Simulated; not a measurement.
# Ti2B2, HSE06: a self-consistent calculation at fixed positions

Program: an electronic-structure code (development build), plane waves with its own PAW datasets. The cell is a known structure type with other elements put in, at an estimated volume. It was generated, and needn't be a real material.

## Input

Lengths are in Å, energies in eV and positions fractional. Keys for the starting density, mixing and convergence are left out.

```yaml
crystal:
  lattice:
    - [3.09127045, 0.0, 0.0]
    - [1.54563523, -3.9082111, 0.0]
    - [0.0, 0.0, -3.1346009]
  atoms:
    - { symbol: Ti, position: [0.146, 0.708, 0.75], spin: 1.0 }
    - { symbol: Ti, position: [0.854, 0.292, 0.25], spin: 1.0 }
    - { symbol: B, position: [0.44, 0.12, 0.75] }
    - { symbol: B, position: [0.56, 0.88, 0.25] }
kpoints:
  mp_grid: { grid: [4, 3, 4], shift: [0, 0, 0] }
magnetization:
  spin_polarized: true
scf:
  occupations: { method: fermi_dirac }
hamiltonian:
  pseudopotentials: { kind: paw }
  xc: hse06
basis:
  ecutwfc: 420
```

## Result

The hybrid ran on the mesh above. Its free energy and density were then corrected to a 6×5×6 mesh, by adding the change that a PBE run showed between the two meshes.

- Free energy: -5313.0312 eV per cell, -1328.2578 eV per atom (its zero depends on the PAW datasets)
- Valence electrons: 30
- k-points at the start of the run: 21
- Spin: collinear, with every site's spin moment under 0.01 μB

Electrons near each atom are the smooth valence density's integral over a sphere (radii in Å: Ti 1.40, B 1.15). The spheres may overlap, only waves up to 11 Å⁻¹ are summed, and the values aren't ionic charges.

| Atom | Electrons |
|---|---|
| Ti 1 | 11.59 |
| Ti 2 | 11.59 |
| B 3 | 3.39 |
| B 4 | 3.39 |

Long-wave Fourier components of the smooth valence density, as the integral over the cell of the density times exp(-iG·r), in electrons:

| h k l | d, Å | Re | Im |
|---|---|---|---|
| 0 1 0 | 3.908 | -1.75 | 0.00 |
| 1 0 0 | 2.875 | 6.08 | 0.00 |
| 1 1 0 | 2.875 | 6.08 | 0.00 |
| 0 1 1 | 2.445 | -10.2 | 0.00 |
| 0 1 -1 | 2.445 | 10.2 | 0.00 |
| 1 1 1 | 2.119 | -8.62 | 0.00 |
| 1 1 -1 | 2.119 | 8.62 | 0.00 |
| 1 0 1 | 2.119 | 8.62 | 0.00 |
| 1 0 -1 | 2.119 | -8.62 | 0.00 |
| 1 -1 0 | 1.992 | -9.11 | 0.00 |
| 1 2 0 | 1.992 | -9.11 | 0.00 |
| 0 2 0 | 1.954 | -7.91 | 0.00 |
| 1 -1 1 | 1.681 | 3.17 | 0.00 |
| 1 -1 -1 | 1.681 | -3.17 | 0.00 |

This state isn't known to be the ground state.
